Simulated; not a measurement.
# CuRb2F6, LDA +U: a self-consistent calculation at fixed positions

Program: an electronic-structure code (development build), plane waves with its own PAW datasets. The cell is a known structure type with other elements put in, at an estimated volume. It was generated, and needn't be a real material.

## Input

Lengths are in Å, energies in eV and positions fractional. Keys for the starting density, mixing and convergence are left out.

```yaml
crystal:
  lattice:
    - [0.0, 4.299531, 4.299531]
    - [4.299531, 0.0, 4.299531]
    - [4.299531, 4.299531, 0.0]
  atoms:
    - { symbol: Cu, position: [0.0, 0.0, 0.0] }
    - { symbol: Rb, position: [0.25, 0.25, 0.25] }
    - { symbol: Rb, position: [0.75, 0.75, 0.75] }
    - { symbol: F, position: [0.798, 0.202, 0.202] }
    - { symbol: F, position: [0.202, 0.798, 0.202] }
    - { symbol: F, position: [0.202, 0.798, 0.798] }
    - { symbol: F, position: [0.798, 0.202, 0.798] }
    - { symbol: F, position: [0.202, 0.202, 0.798] }
    - { symbol: F, position: [0.798, 0.798, 0.202] }
kpoints:
  mp_grid: { grid: [4, 4, 4], shift: [0.0, 0.0, 0.0] }
magnetization:
  spin_polarized: true
scf:
  occupations: { method: fermi_dirac }
hamiltonian:
  pseudopotentials: { kind: paw }
  xc: lda
  hubbard:
    projectors: all-electron-ortho-atomic
    sites: [{ species: Cu, l: d, u: 5.22, j: 0.63 }]
    double_counting: amf
basis:
  ecutwfc: 420
```

## Result

- Free energy: -17660.9495 eV per cell, -1962.3277 eV per atom (its zero depends on the PAW datasets)
- Energy extrapolated to zero smearing: -17660.8844 eV per cell
- Valence electrons: 79
- k-points at the start of the run: 8
- Spin: collinear
- Total spin moment of the cell: about 1.0 μB

Electrons near each atom are the smooth valence density's integral over a sphere (radii in Å: Cu 1.40, Rb 1.40, F 0.96). The spheres may overlap, only waves up to 11 Å⁻¹ are summed, and the values aren't ionic charges. The spin moments are the program's own, from other spheres that don't overlap.

| Atom | Electrons | Spin moment, μB |
|---|---|---|
| Cu 1 | 21.95 | 0.63 |
| Rb 2 | 7.47 | 0.00 |
| Rb 3 | 7.47 | 0.00 |
| F 4 | 6.69 | 0.05 |
| F 5 | 6.69 | 0.05 |
| F 6 | 6.69 | 0.05 |
| F 7 | 6.69 | 0.05 |
| F 8 | 6.69 | 0.05 |
| F 9 | 6.69 | 0.05 |

Eigenvalues of the Hubbard occupation matrices (spin up; spin down):

- Cu 1 3d: 0.82 0.82 0.99 0.99 0.99; 0.53 0.53 0.99 0.99 0.99

Long-wave Fourier components of the smooth valence density, as its integral over the cell times exp(-iG·r), in electrons:

| h k l | d, Å | Re | Im |
|---|---|---|---|
| 0 0 1 | 4.965 | 28.1 | 0.00 |
| 0 1 0 | 4.965 | 28.1 | 0.00 |
| 1 0 0 | 4.965 | 28.1 | 0.00 |
| 1 1 1 | 4.965 | 28.1 | 0.00 |
| 0 1 1 | 4.300 | 19.0 | 0.00 |
| 1 0 1 | 4.300 | 19.0 | 0.00 |
| 1 1 0 | 4.300 | 19.0 | 0.00 |
| 0 1 -1 | 3.040 | 15.6 | 0.00 |
| 1 0 -1 | 3.040 | 15.6 | 0.00 |
| 1 1 2 | 3.040 | 15.6 | 0.00 |
| 1 2 1 | 3.040 | 15.6 | 0.00 |
| 1 -1 0 | 3.040 | 15.6 | 0.00 |
| 2 1 1 | 3.040 | 15.6 | 0.00 |
| 0 1 2 | 2.593 | 11.2 | 0.00 |

This state isn't known to be the ground state.
